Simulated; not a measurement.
# K2Al2Si2O8, a composed functional: a self-consistent calculation at fixed positions

Program: an electronic-structure code (development build), plane waves with its own PAW datasets. The cell is disordered. It was generated, and needn't be a real material.

## Input

Lengths are in Å, energies in eV and positions fractional. Keys for the starting density, mixing and convergence are left out.

```yaml
crystal:
  lattice:
    - [6.29827, -0.255433, 0.446696]
    - [-0.078652, 5.84184, -0.778504]
    - [-0.358479, 0.894124, 5.541906]
  atoms:
    - { symbol: K, position: [0.137769, 0.371112, 0.920835] }
    - { symbol: K, position: [0.320209, 0.023103, 0.434702] }
    - { symbol: Al, position: [0.633927, 0.78674, 0.091091] }
    - { symbol: Al, position: [0.781711, 0.139696, 0.612174] }
    - { symbol: Si, position: [0.234807, 0.521877, 0.416493] }
    - { symbol: Si, position: [0.611806, 0.455608, 0.384473] }
    - { symbol: O, position: [0.710398, 0.50546, 0.748238] }
    - { symbol: O, position: [0.99489, 0.797386, 0.04792] }
    - { symbol: O, position: [0.323512, 0.816673, 0.899651] }
    - { symbol: O, position: [0.472792, 0.093607, 0.972296] }
    - { symbol: O, position: [0.90556, 0.834764, 0.448699] }
    - { symbol: O, position: [0.918886, 0.093892, 0.253555] }
    - { symbol: O, position: [0.924377, 0.573596, 0.278465] }
    - { symbol: O, position: [0.83804, 0.79746, 0.768382] }
kpoints:
  mp_grid: { grid: [3, 3, 3], shift: [0.0, 0.0, 0.0] }
magnetization:
  spin_polarized: false
scf:
  occupations: { method: methfessel_paxton, width: 0.0231 }
  lower_state_search: "off"
hamiltonian:
  pseudopotentials: { kind: paw }
  xc: { exchange: r2scan, correlation: pbesol }
basis:
  ecutwfc: 500
```

## Result

- Free energy: -9991.9556 eV per cell, -713.7111 eV per atom (its zero depends on the PAW datasets)
- Energy extrapolated to zero smearing: -9991.9555 eV per cell
- Valence electrons: 80
- k-points at the start of the run: 14
- Spin: not polarised

Electrons near each atom are the smooth valence density's integral over a sphere (radii in Å: K 1.40, Al 1.40, Si 1.40, O 0.95). The spheres may overlap, only waves up to 11 Å⁻¹ are summed, and the values aren't ionic charges.

| Atom | Electrons |
|---|---|
| K 1 | 7.90 |
| K 2 | 7.94 |
| Al 3 | 1.76 |
| Al 4 | 1.79 |
| Si 5 | 2.96 |
| Si 6 | 3.22 |
| O 7 | 5.46 |
| O 8 | 5.35 |
| O 9 | 5.37 |
| O 10 | 5.41 |
| O 11 | 5.40 |
| O 12 | 5.43 |
| O 13 | 5.50 |
| O 14 | 5.42 |

Long-wave Fourier components of the smooth valence density, as the integral over the cell of the density times exp(-iG·r), in electrons:

| h k l | d, Å | Re | Im |
|---|---|---|---|
| 1 0 0 | 6.307 | 12.4 | 2.41 |
| 0 1 0 | 5.880 | 5.40 | 10.4 |
| 0 0 1 | 5.623 | 5.10 | -1.47 |
| 1 -1 0 | 4.442 | 2.43 | -14.1 |
| 1 0 1 | 4.200 | -1.20 | -13.8 |
| 1 0 -1 | 4.194 | 0.82 | 2.63 |
| 1 1 0 | 4.172 | -10.4 | 2.57 |
| 0 1 1 | 4.122 | -3.59 | -4.75 |
| 0 1 -1 | 4.008 | 1.62 | 5.07 |
| 1 -1 -1 | 3.521 | -6.48 | 3.63 |
| 1 -1 1 | 3.452 | -6.58 | 5.83 |
| 1 1 1 | 3.385 | -0.87 | -0.43 |
| 1 1 -1 | 3.317 | -7.01 | 5.58 |
| 2 0 0 | 3.153 | 1.24 | 16.3 |

This state isn't known to be the ground state.
